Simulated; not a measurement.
# Cs2Br6Mn2, a composed functional: a self-consistent calculation at fixed positions

Program: an electronic-structure code (development build), plane waves with its own PAW datasets. The cell is a known structure type with other elements put in, then strained and with its atoms displaced. It was generated, and needn't be a real material.

## Input

Lengths are in Å, energies in eV and positions fractional. Keys for the starting density, mixing and convergence are left out.

```yaml
crystal:
  lattice:
    - [7.75974, 0.011521, -0.015191]
    - [-3.869893, 6.633839, 0.080707]
    - [-0.012906, 0.071723, 6.475169]
  atoms:
    - { symbol: Cs, position: [0.327013, 0.667977, 0.761498] }
    - { symbol: Cs, position: [0.666607, 0.341925, 0.255269] }
    - { symbol: Br, position: [0.165717, 0.832063, 0.240425] }
    - { symbol: Br, position: [0.322537, 0.160645, 0.737497] }
    - { symbol: Br, position: [0.188524, 0.331409, 0.256418] }
    - { symbol: Br, position: [0.836941, 0.168171, 0.728664] }
    - { symbol: Br, position: [0.667998, 0.853579, 0.23887] }
    - { symbol: Br, position: [0.842, 0.66555, 0.732496] }
    - { symbol: Mn, position: [0.010009, 0.008323, 0.995055] }
    - { symbol: Mn, position: [0.001516, 0.009711, 0.51222] }
kpoints:
  mp_grid: { grid: [3, 3, 3], shift: [0.5, 0.5, 0.0] }
magnetization:
  spin_polarized: false
scf:
  occupations: { method: fermi_dirac, width: 0.0121 }
  lower_state_search: "off"
hamiltonian:
  pseudopotentials: { kind: paw }
  xc: { exchange: { rpbe: 0.14, rpw86: 0.86 }, correlation: pbe }
basis:
  ecutwfc: 420
```

## Result

- Free energy: -36169.3830 eV per cell, -3616.9383 eV per atom (its zero depends on the PAW datasets)
- Energy extrapolated to zero smearing: -36169.3775 eV per cell
- Valence electrons: 90
- k-points at the start of the run: 14
- Spin: not polarised

Electrons near each atom are the smooth valence density's integral over a sphere (radii in Å: Cs 1.40, Br 1.40, Mn 1.40). The spheres may overlap, only waves up to 11 Å⁻¹ are summed, and the values aren't ionic charges.

| Atom | Electrons |
|---|---|
| Cs 1 | 6.66 |
| Cs 2 | 6.66 |
| Br 3 | 6.03 |
| Br 4 | 6.05 |
| Br 5 | 6.04 |
| Br 6 | 6.04 |
| Br 7 | 6.02 |
| Br 8 | 6.03 |
| Mn 9 | 13.91 |
| Mn 10 | 14.00 |

Long-wave Fourier components of the smooth valence density, as the integral over the cell of the density times exp(-iG·r), in electrons:

| h k l | d, Å | Re | Im |
|---|---|---|---|
| 1 0 0 | 6.708 | 26.7 | -1.85 |
| 1 -1 0 | 6.691 | 26.4 | 0.00 |
| 0 1 0 | 6.638 | 26.8 | -1.63 |
| 0 0 1 | 6.474 | -1.06 | 1.34 |
| 0 1 1 | 4.687 | -1.05 | 2.94 |
| 1 -1 -1 | 4.687 | 0.79 | -0.89 |
| 1 0 1 | 4.676 | 0.58 | 1.08 |
| 1 0 -1 | 4.641 | -1.87 | -4.32 |
| 1 -1 1 | 4.619 | -1.45 | 0.60 |
| 0 1 -1 | 4.585 | 1.30 | 0.54 |
| 2 -1 0 | 3.880 | 23.8 | -2.10 |
| 1 1 0 | 3.849 | 23.9 | -1.54 |
| 1 -2 0 | 3.839 | 23.7 | 4.51 |
| 2 0 0 | 3.354 | 7.02 | -1.23 |

This state isn't known to be the ground state. Spin polarisation was switched off, and a magnetic state may lie much lower.
